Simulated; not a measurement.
# CoAg2O6, r2SCAN +U: a self-consistent calculation at fixed positions

Program: an electronic-structure code (development build), plane waves with its own PAW datasets. The cell is a known structure type with other elements put in, then strained and with its atoms displaced. It was generated, and needn't be a real material.

## Input

Lengths are in Å, energies in eV and positions fractional. Keys for the starting density, mixing and convergence are left out.

```yaml
crystal:
  lattice:
    - [-0.014384, 3.721333, 0.018822]
    - [5.024408, -1.879643, -0.024761]
    - [2.658946, -0.043046, -6.575538]
  atoms:
    - { symbol: Co, position: [0.974262, 0.008361, 0.993963] }
    - { symbol: Ag, position: [0.832428, 0.621805, 0.654046] }
    - { symbol: Ag, position: [0.190731, 0.38574, 0.347063] }
    - { symbol: O, position: [0.661309, 0.296786, 0.887033] }
    - { symbol: O, position: [0.373797, 0.6988, 0.105974] }
    - { symbol: O, position: [0.96353, 0.925642, 0.725421] }
    - { symbol: O, position: [0.034579, 0.060869, 0.289631] }
    - { symbol: O, position: [0.712994, 0.374966, 0.446386] }
    - { symbol: O, position: [0.335801, 0.631446, 0.551076] }
kpoints:
  mp_grid: { grid: [5, 4, 3], shift: [0.0, 0.5, 0.5] }
magnetization:
  spin_polarized: false
scf:
  occupations: { method: fermi_dirac, width: 0.0163 }
  lower_state_search: "off"
hamiltonian:
  pseudopotentials: { kind: paw }
  xc: r2scan
  hubbard:
    projectors: all-electron-ortho-atomic
    sites: [{ species: Ag, l: d, u_eff: 6.94 }]
basis:
  ecutwfc: 500
```

## Result

- Free energy: -23723.2692 eV per cell, -2635.9188 eV per atom (its zero depends on the PAW datasets)
- Energy extrapolated to zero smearing: -23723.2655 eV per cell
- Valence electrons: 91
- k-points at the start of the run: 30
- Spin: not polarised

Electrons near each atom are the smooth valence density's integral over a sphere (radii in Å: Co 1.39, Ag 1.40, O 0.95). The spheres may overlap, only waves up to 11 Å⁻¹ are summed, and the values aren't ionic charges.

| Atom | Electrons |
|---|---|
| Co 1 | 15.88 |
| Ag 2 | 19.06 |
| Ag 3 | 19.03 |
| O 4 | 5.52 |
| O 5 | 5.50 |
| O 6 | 5.55 |
| O 7 | 5.50 |
| O 8 | 5.54 |
| O 9 | 5.53 |

Eigenvalues of the Hubbard occupation matrices (for one spin):

- Ag 2 4d: 0.78 0.83 0.97 0.98 0.99
- Ag 3 4d: 0.78 0.83 0.97 0.98 0.99

Long-wave Fourier components of the smooth valence density, as its integral over the cell times exp(-iG·r), in electrons:

| h k l | d, Å | Re | Im |
|---|---|---|---|
| 0 0 1 | 6.567 | -8.12 | 0.87 |
| 0 1 1 | 4.726 | 12.5 | 0.02 |
| 0 1 0 | 4.646 | -9.22 | 0.29 |
| 1 -1 0 | 3.458 | 20.8 | 3.28 |
| 1 0 0 | 3.450 | 24.4 | 2.54 |
| 0 1 2 | 3.341 | 37.4 | 0.39 |
| 0 0 2 | 3.284 | 4.22 | 2.05 |
| 1 -1 -1 | 3.269 | -18.5 | 3.78 |
| 0 1 -1 | 3.257 | 40.8 | -1.66 |
| 1 0 1 | 3.234 | -19.9 | 4.63 |
| 1 0 -1 | 2.902 | 25.0 | 0.62 |
| 1 -1 1 | 2.887 | 28.3 | 2.08 |
| 1 -1 -2 | 2.582 | 8.50 | 2.73 |
| 1 0 2 | 2.551 | 6.42 | 3.43 |

This state isn't known to be the ground state.
